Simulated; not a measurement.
# Li4Zn2Sn2Se8, a composed functional: a self-consistent calculation at fixed positions

Program: an electronic-structure code (development build), plane waves with its own PAW datasets. The cell is a slab in vacuum. It was generated, and needn't be a real material.

## Input

Lengths are in Å, energies in eV and positions fractional. Keys for the starting density, mixing and convergence are left out.

```yaml
crystal:
  lattice:
    - [6.698422, 0.0, 0.0]
    - [-0.025416, -8.40723, 0.0]
    - [0.0, 0.0, 22.01010432]
  atoms:
    - { symbol: Li, position: [0.381727, 0.352819, 0.38618627] }
    - { symbol: Li, position: [0.891984, 0.851778, 0.61303619] }
    - { symbol: Li, position: [0.384143, 0.084867, 0.55778966] }
    - { symbol: Li, position: [0.891574, 0.595092, 0.44454912] }
    - { symbol: Zn, position: [0.374601, 0.610246, 0.55787478] }
    - { symbol: Zn, position: [0.866942, 0.094475, 0.44494173] }
    - { symbol: Sn, position: [0.867088, 0.349986, 0.60127712] }
    - { symbol: Sn, position: [0.363713, 0.863327, 0.39157082] }
    - { symbol: Se, position: [0.498368, 0.3544, 0.60338662] }
    - { symbol: Se, position: [0.008627, 0.858117, 0.38945595] }
    - { symbol: Se, position: [0.51388, 0.610408, 0.44733035] }
    - { symbol: Se, position: [0.989902, 0.106614, 0.55461506] }
    - { symbol: Se, position: [0.510525, 0.84568, 0.61381373] }
    - { symbol: Se, position: [0.003091, 0.334693, 0.39224332] }
    - { symbol: Se, position: [0.019972, 0.601028, 0.55807415] }
    - { symbol: Se, position: [0.495714, 0.113071, 0.44210299] }
kpoints:
  mp_grid: { grid: [3, 2, 1], shift: [0.5, 0.5, 0.0] }
magnetization:
  spin_polarized: false
scf:
  occupations: { method: fermi_dirac }
  lower_state_search: "off"
hamiltonian:
  pseudopotentials: { kind: paw }
  xc: { exchange: { b88: 0.34, rpw86: 0.66 }, correlation: pbe }
efield:
  axis: 3
  dipole_correction: true
basis:
  ecutwfc: 420
```

## Result

- Free energy: -63601.8131 eV per cell, -3975.1133 eV per atom (its zero depends on the PAW datasets)
- Energy extrapolated to zero smearing: -63601.6456 eV per cell
- Valence electrons: 192
- k-points at the start of the run: 3
- Spin: not polarised

Electrons near each atom are the smooth valence density's integral over a sphere (radii in Å: Li 1.40, Zn 1.40, Sn 1.40, Se 1.40). The spheres may overlap, only waves up to 11 Å⁻¹ are summed, and the values aren't ionic charges.

| Atom | Electrons |
|---|---|
| Li 1 | 2.61 |
| Li 2 | 2.60 |
| Li 3 | 2.71 |
| Li 4 | 2.72 |
| Zn 5 | 11.28 |
| Zn 6 | 11.23 |
| Sn 7 | 12.31 |
| Sn 8 | 12.27 |
| Se 9 | 15.01 |
| Se 10 | 15.09 |
| Se 11 | 14.98 |
| Se 12 | 15.10 |
| Se 13 | 14.94 |
| Se 14 | 14.92 |
| Se 15 | 15.08 |
| Se 16 | 15.05 |

Long-wave Fourier components of the smooth valence density, as the integral over the cell of the density times exp(-iG·r), in electrons:

| h k l | d, Å | Re | Im |
|---|---|---|---|
| 0 0 1 | 22.010 | -163 | -0.16 |
| 0 0 2 | 11.005 | 89.1 | -0.26 |
| 0 1 0 | 8.407 | 2.25 | -0.99 |
| 0 1 1 | 7.854 | 2.39 | -12.4 |
| 0 1 -1 | 7.854 | -4.62 | 15.6 |
| 0 0 3 | 7.337 | -2.69 | 1.30 |
| 1 0 0 | 6.698 | -0.15 | -0.28 |
| 0 1 2 | 6.681 | -6.27 | 20.5 |
| 0 1 -2 | 6.681 | 3.44 | -26.0 |
| 1 0 1 | 6.408 | -7.01 | -11.8 |
| 1 0 -1 | 6.408 | 7.06 | 11.5 |
| 1 0 2 | 5.722 | 8.71 | 14.1 |
| 1 0 -2 | 5.722 | -8.27 | -11.9 |
| 0 1 3 | 5.528 | 6.39 | -22.3 |

This state isn't known to be the ground state.
